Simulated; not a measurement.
# Yb4N4, PBE: a self-consistent calculation at fixed positions

Program: an electronic-structure code (development build), plane waves with its own PAW datasets. The cell is strained, with displaced atoms. It was generated, and needn't be a real material.

## Input

Lengths are in Å, energies in eV and positions fractional. Keys for the starting density, mixing and convergence are left out.

```yaml
crystal:
  lattice:
    - [-4.6596, -0.048218, -0.02267]
    - [0.02267, -0.01321, 4.601562]
    - [2.389353, 4.747952, 2.298906]
  atoms:
    - { symbol: Yb, position: [0.013202, 0.944781, 0.992256] }
    - { symbol: Yb, position: [0.488214, 0.531437, 0.985787] }
    - { symbol: Yb, position: [0.694228, 0.741196, 0.49046] }
    - { symbol: Yb, position: [0.246436, 0.254587, 0.512072] }
    - { symbol: "N", position: [0.759672, 0.21707, 0.511078] }
    - { symbol: "N", position: [0.258985, 0.758372, 0.498706] }
    - { symbol: "N", position: [0.001354, 0.495859, 0.002156] }
    - { symbol: "N", position: [0.496063, 0.013246, 0.989652] }
kpoints:
  mp_grid: { grid: [4, 4, 4], shift: [0.5, 0.5, 0.5] }
magnetization:
  spin_polarized: false
scf:
  occupations: { method: fermi_dirac }
  lower_state_search: "off"
hamiltonian:
  pseudopotentials: { kind: paw }
  xc: pbe
basis:
  ecutwfc: 420
```

## Result

- Free energy: -56723.6857 eV per cell, -7090.4607 eV per atom (its zero depends on the PAW datasets)
- Energy extrapolated to zero smearing: -56723.4589 eV per cell
- Valence electrons: 116
- k-points at the start of the run: 32
- Spin: not polarised

Electrons near each atom are the smooth valence density's integral over a sphere (radii in Å: Yb 1.40, N 1.02). The spheres may overlap, only waves up to 11 Å⁻¹ are summed, and the values aren't ionic charges.

| Atom | Electrons |
|---|---|
| Yb 1 | 22.56 |
| Yb 2 | 22.42 |
| Yb 3 | 22.51 |
| Yb 4 | 22.44 |
| N 5 | 4.89 |
| N 6 | 4.96 |
| N 7 | 4.92 |
| N 8 | 4.93 |

Long-wave Fourier components of the smooth valence density, as its integral over the cell times exp(-iG·r), in electrons:

| h k l | d, Å | Re | Im |
|---|---|---|---|
| 0 0 1 | 4.730 | -0.01 | 3.60 |
| 1 0 -1 | 4.214 | 3.81 | -1.34 |
| 0 1 0 | 4.147 | -1.28 | 9.92 |
| 1 0 0 | 4.146 | -6.16 | -4.33 |
| 0 1 1 | 4.128 | 2.08 | 9.33 |
| 1 -1 -1 | 3.290 | -1.69 | -11.9 |
| 1 1 0 | 3.258 | 0.62 | -4.02 |
| 1 -1 -2 | 2.714 | 46.0 | 0.03 |
| 1 1 -1 | 2.706 | 47.1 | 6.30 |
| 1 -1 0 | 2.688 | 46.0 | 3.59 |
| 1 1 1 | 2.660 | 45.8 | 9.75 |
| 1 0 -2 | 2.636 | -1.47 | -0.92 |
| 0 1 -1 | 2.608 | -1.87 | 7.92 |
| 0 1 2 | 2.594 | -6.41 | 6.90 |

This state isn't known to be the ground state.
